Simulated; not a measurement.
# Cr2V4O8, PBE +U: a self-consistent calculation at fixed positions

Program: an electronic-structure code (development build), plane waves with its own PAW datasets. The cell is a known structure type with other elements put in, at an estimated volume. It was generated, and needn't be a real material.

## Input

Lengths are in Å, energies in eV and positions fractional. Keys for the starting density, mixing and convergence are left out.

```yaml
crystal:
  lattice:
    - [0.0, 4.22353057, 4.22353057]
    - [4.22353057, 0.0, 4.22353057]
    - [4.22353057, 4.22353057, 0.0]
  atoms:
    - { symbol: Cr, position: [0.0, 0.0, 0.0], spin: 3.0 }
    - { symbol: Cr, position: [0.25, 0.25, 0.25], spin: -3.0 }
    - { symbol: V, position: [0.625, 0.625, 0.625], spin: 2.0 }
    - { symbol: V, position: [0.125, 0.625, 0.625], spin: -2.0 }
    - { symbol: V, position: [0.625, 0.625, 0.125], spin: 2.0 }
    - { symbol: V, position: [0.625, 0.125, 0.625], spin: -2.0 }
    - { symbol: O, position: [0.386, 0.386, 0.386] }
    - { symbol: O, position: [0.408, 0.864, 0.864] }
    - { symbol: O, position: [0.386, 0.386, 0.842] }
    - { symbol: O, position: [0.864, 0.408, 0.864] }
    - { symbol: O, position: [0.842, 0.386, 0.386] }
    - { symbol: O, position: [0.864, 0.864, 0.864] }
    - { symbol: O, position: [0.386, 0.842, 0.386] }
    - { symbol: O, position: [0.864, 0.864, 0.408] }
kpoints:
  mp_grid: { grid: [4, 4, 4], shift: [0.0, 0.0, 0.0] }
magnetization:
  spin_polarized: true
scf:
  occupations: { method: fermi_dirac }
hamiltonian:
  pseudopotentials: { kind: paw }
  xc: pbe
  hubbard:
    projectors: all-electron-ortho-atomic
    sites:
      - { species: Cr, l: d, u_eff: 4.14 }
      - { species: V, l: d, u_eff: 1.52 }
basis:
  ecutwfc: 420
```

## Result

- Free energy: -22943.7842 eV per cell, -1638.8417 eV per atom (its zero depends on the PAW datasets)
- Energy extrapolated to zero smearing: -22943.7742 eV per cell
- Valence electrons: 128
- k-points at the start of the run: 36 (the crystal's symmetry wasn't imposed)
- Spin: collinear
- Total spin moment of the cell: about 0.0 μB

Electrons near each atom are the smooth valence density's integral over a sphere (radii in Å: Cr 1.40, V 1.40, O 0.95). The spheres may overlap, only waves up to 11 Å⁻¹ are summed, and the values aren't ionic charges. The spin moments are the program's own, from other spheres that don't overlap.

| Atom | Electrons | Spin moment, μB |
|---|---|---|
| Cr 1 | 13.56 | 2.98 |
| Cr 2 | 13.56 | -2.98 |
| V 3 | 12.82 | 1.47 |
| V 4 | 12.82 | -1.47 |
| V 5 | 12.81 | 1.46 |
| V 6 | 12.81 | -1.46 |
| O 7 | 5.79 | 0.01 |
| O 8 | 5.79 | -0.01 |
| O 9 | 5.78 | 0.04 |
| O 10 | 5.78 | -0.04 |
| O 11 | 5.79 | 0.01 |
| O 12 | 5.79 | -0.01 |
| O 13 | 5.79 | -0.01 |
| O 14 | 5.79 | 0.01 |

Long-wave Fourier components of the smooth valence density, as its integral over the cell times exp(-iG·r), in electrons:

| h k l | d, Å | Re | Im |
|---|---|---|---|
| 0 0 1 | 4.877 | -6.49 | 6.47 |
| 0 1 0 | 4.877 | -6.47 | 6.49 |
| 1 0 0 | 4.877 | -6.56 | 6.56 |
| 1 1 1 | 4.877 | -6.56 | -6.56 |
| 0 1 1 | 4.223 | 0.00 | -0.05 |
| 0 1 -1 | 2.986 | 19.5 | -0.09 |
| 1 0 -1 | 2.986 | 19.3 | -0.04 |
| 1 1 2 | 2.986 | 19.4 | 0.06 |
| 1 2 1 | 2.986 | 19.3 | -0.04 |
| 1 -1 0 | 2.986 | 19.4 | 0.06 |
| 2 1 1 | 2.986 | 19.2 | 0.02 |
| 0 1 2 | 2.547 | 17.8 | 18.0 |
| 0 2 1 | 2.547 | 18.0 | 17.8 |
| 1 0 2 | 2.547 | 17.9 | 18.0 |

This state isn't known to be the ground state.
